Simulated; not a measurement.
# Cl7Ag2Au2, PBE: a self-consistent calculation at fixed positions

Program: an electronic-structure code (development build), plane waves with its own PAW datasets. The cell is a crystal's, with a point defect. It was generated, and needn't be a real material.

## Input

Lengths are in Å, energies in eV and positions fractional. Keys for the starting density, mixing and convergence are left out.

```yaml
crystal:
  lattice:
    - [0.002646, 3.961085, 0.004555]
    - [2.944852, -1.972444, 5.370338]
    - [9.733486, 1.980975, -5.373187]
  atoms:
    - { symbol: Cl, position: [0.776083, 0.356512, 0.359076] }
    - { symbol: Cl, position: [0.670115, 0.908625, 0.832861] }
    - { symbol: Cl, position: [0.183156, 0.646214, 0.629818] }
    - { symbol: Cl, position: [0.215484, 0.297799, 0.908577] }
    - { symbol: Cl, position: [0.335046, 0.189619, 0.608325] }
    - { symbol: Cl, position: [0.821155, 0.68617, 0.073008] }
    - { symbol: Cl, position: [0.707422, 0.828215, 0.410379] }
    - { symbol: Ag, position: [0.632918, 0.257671, 0.73207] }
    - { symbol: Ag, position: [0.30856, 0.776798, 0.251632] }
    - { symbol: Au, position: [0.997336, 0.043399, 0.998188] }
    - { symbol: Au, position: [0.488884, 0.466393, 0.472286] }
kpoints:
  mp_grid: { grid: [5, 3, 2], shift: [0.0, 0.0, 0.0] }
magnetization:
  spin_polarized: false
scf:
  occupations: { method: gaussian, width: 0.0529 }
  lower_state_search: "off"
hamiltonian:
  pseudopotentials: { kind: paw }
  xc: pbe
basis:
  ecutwfc: 420
```

## Result

- Free energy: -49030.3868 eV per cell, -4457.3079 eV per atom (its zero depends on the PAW datasets)
- Energy extrapolated to zero smearing: -49030.3786 eV per cell
- Valence electrons: 125
- k-points at the start of the run: 16
- Spin: not polarised

Electrons near each atom are the smooth valence density's integral over a sphere (radii in Å: Cl 1.28, Ag 1.40, Au 1.40). The spheres may overlap, only waves up to 11 Å⁻¹ are summed, and the values aren't ionic charges.

| Atom | Electrons |
|---|---|
| Cl 1 | 7.23 |
| Cl 2 | 6.17 |
| Cl 3 | 6.19 |
| Cl 4 | 7.09 |
| Cl 5 | 6.79 |
| Cl 6 | 6.22 |
| Cl 7 | 6.24 |
| Ag 8 | 18.53 |
| Ag 9 | 17.83 |
| Au 10 | 18.47 |
| Au 11 | 18.71 |

Long-wave Fourier components of the smooth valence density, as its integral over the cell times exp(-iG·r), in electrons:

| h k l | d, Å | Re | Im |
|---|---|---|---|
| 0 0 1 | 11.118 | -6.62 | 3.75 |
| 0 1 0 | 6.127 | 0.41 | -5.18 |
| 0 0 2 | 5.559 | 3.73 | 7.51 |
| 0 1 -1 | 5.373 | -3.26 | -1.72 |
| 0 1 1 | 5.359 | 64.2 | 5.56 |
| 0 1 -2 | 4.123 | -5.08 | -5.87 |
| 0 1 2 | 4.111 | -0.47 | -6.23 |
| 1 0 0 | 3.719 | -14.8 | 0.87 |
| 1 0 1 | 3.718 | 18.2 | -2.80 |
| 1 -1 1 | 3.714 | 15.2 | 11.5 |
| 1 -1 0 | 3.713 | 6.90 | -3.63 |
| 0 0 3 | 3.706 | 12.8 | -5.04 |
| 1 0 -1 | 3.363 | 40.6 | 4.97 |
| 1 0 2 | 3.361 | 7.85 | -2.90 |

This state isn't known to be the ground state.
